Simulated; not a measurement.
# RhCe2In8Sn, PBE: a self-consistent calculation at fixed positions

Program: an electronic-structure code (development build), plane waves with its own PAW datasets. The cell is a crystal's, with a point defect. It was generated, and needn't be a real material.

## Input

Lengths are in Å, energies in eV and positions fractional. Keys for the starting density, mixing and convergence are left out.

```yaml
crystal:
  lattice:
    - [4.748803, 0.076408, 0.020921]
    - [0.076408, 4.856968, 0.101851]
    - [0.054899, 0.267274, 12.290762]
  atoms:
    - { symbol: Rh, position: [0.004741, 0.005337, 0.000105] }
    - { symbol: Ce, position: [0.996833, 0.9988, 0.305874] }
    - { symbol: Ce, position: [0.993931, 0.003074, 0.695315] }
    - { symbol: In, position: [0.499239, 0.000598, 0.499042] }
    - { symbol: In, position: [0.005744, 0.499985, 0.495516] }
    - { symbol: In, position: [0.499361, 0.008019, 0.122068] }
    - { symbol: In, position: [0.000502, 0.503732, 0.119599] }
    - { symbol: In, position: [0.502791, 0.004127, 0.878298] }
    - { symbol: In, position: [0.002416, 0.50017, 0.88001] }
    - { symbol: In, position: [0.498433, 0.49595, 0.308851] }
    - { symbol: In, position: [0.501276, 0.501742, 0.694608] }
    - { symbol: Sn, position: [0.628512, 0.53118, 0.026143] }
kpoints:
  mp_grid: { grid: [4, 4, 2], shift: [0.5, 0.0, 0.0] }
magnetization:
  spin_polarized: false
scf:
  occupations: { method: fermi_dirac }
  lower_state_search: "off"
hamiltonian:
  pseudopotentials: { kind: paw }
  xc: pbe
basis:
  ecutwfc: 420
```

## Result

- Free energy: -70359.7570 eV per cell, -5863.3131 eV per atom (its zero depends on the PAW datasets)
- Energy extrapolated to zero smearing: -70359.4905 eV per cell
- Valence electrons: 159
- k-points at the start of the run: 16
- Spin: not polarised

Electrons near each atom are the smooth valence density's integral over a sphere (radii in Å: Rh 1.40, Ce 1.40, In 1.40, Sn 1.40). The spheres may overlap, only waves up to 11 Å⁻¹ are summed, and the values aren't ionic charges.

| Atom | Electrons |
|---|---|
| Rh 1 | 16.29 |
| Ce 2 | 9.34 |
| Ce 3 | 9.33 |
| In 4 | 11.43 |
| In 5 | 11.42 |
| In 6 | 11.66 |
| In 7 | 12.04 |
| In 8 | 11.56 |
| In 9 | 11.66 |
| In 10 | 11.44 |
| In 11 | 11.43 |
| Sn 12 | 12.97 |

Long-wave Fourier components of the smooth valence density, as its integral over the cell times exp(-iG·r), in electrons:

| h k l | d, Å | Re | Im |
|---|---|---|---|
| 0 0 1 | 12.282 | 24.6 | -2.50 |
| 0 0 2 | 6.141 | 20.0 | -2.63 |
| 0 1 0 | 4.852 | -1.16 | 0.86 |
| 1 0 0 | 4.747 | 1.88 | 7.44 |
| 0 1 1 | 4.579 | 5.21 | 3.20 |
| 0 1 -1 | 4.448 | 4.89 | -0.49 |
| 1 0 1 | 4.439 | 9.34 | 8.30 |
| 1 0 -1 | 4.416 | 7.60 | 6.39 |
| 0 0 3 | 4.094 | 7.25 | -6.46 |
| 0 1 2 | 3.888 | 7.73 | 3.98 |
| 1 0 2 | 3.770 | 13.1 | 7.93 |
| 1 0 -2 | 3.741 | 8.34 | 3.21 |
| 0 1 -2 | 3.731 | 6.44 | -0.97 |
| 1 1 0 | 3.448 | -5.80 | -6.66 |

This state isn't known to be the ground state.
